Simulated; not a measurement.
# ThAs, r2SCAN: a self-consistent calculation at fixed positions

Program: an electronic-structure code (development build), plane waves with its own PAW datasets. The cell matches entry 9008741 of the Crystallography Open Database, at 0.991 times its volume per atom.

## Input

Lengths are in Å, energies in eV and positions fractional. Keys for the starting density, mixing and convergence are left out.

```yaml
crystal:
  lattice:
    - [0.0, 2.977004, 2.977004]
    - [2.977004, 0.0, 2.977004]
    - [2.977004, 2.977004, 0.0]
  atoms:
    - { symbol: Th, position: [0.0, 0.0, 0.0] }
    - { symbol: As, position: [0.5, 0.5, 0.5] }
kpoints:
  mp_grid: { grid: [5, 5, 5], shift: [0.0, 0.0, 0.0] }
magnetization:
  spin_polarized: false
scf:
  occupations: { method: fermi_dirac }
  lower_state_search: "off"
hamiltonian:
  pseudopotentials: { kind: paw }
  xc: r2scan
basis:
  ecutwfc: 500
```

## Result

- Free energy: -18112.3686 eV per cell, -9056.1843 eV per atom (its zero depends on the PAW datasets)
- Energy extrapolated to zero smearing: -18112.3481 eV per cell
- Valence electrons: 27
- k-points at the start of the run: 10
- Spin: not polarised

Electrons near each atom are the smooth valence density's integral over a sphere (radii in Å: Th 1.40, As 1.40). The spheres may overlap, only waves up to 11 Å⁻¹ are summed, and the values aren't ionic charges.

| Atom | Electrons |
|---|---|
| Th 1 | 8.52 |
| As 2 | 14.44 |

Long-wave Fourier components of the smooth valence density, as its integral over the cell times exp(-iG·r), in electrons:

| h k l | d, Å | Re | Im |
|---|---|---|---|
| 0 0 1 | 3.438 | -6.19 | 0.00 |
| 0 1 0 | 3.438 | -6.19 | 0.00 |
| 1 0 0 | 3.438 | -6.19 | 0.00 |
| 1 1 1 | 3.438 | -6.19 | 0.00 |
| 0 1 1 | 2.977 | 13.8 | 0.00 |
| 1 0 1 | 2.977 | 13.8 | 0.00 |
| 1 1 0 | 2.977 | 13.8 | 0.00 |
| 0 1 -1 | 2.105 | 8.83 | 0.00 |
| 1 0 -1 | 2.105 | 8.83 | 0.00 |
| 1 1 2 | 2.105 | 8.83 | 0.00 |
| 1 -1 0 | 2.105 | 8.83 | 0.00 |
| 1 2 1 | 2.105 | 8.83 | 0.00 |
| 2 1 1 | 2.105 | 8.83 | 0.00 |
| 0 1 2 | 1.795 | -5.77 | 0.00 |

This state isn't known to be the ground state.
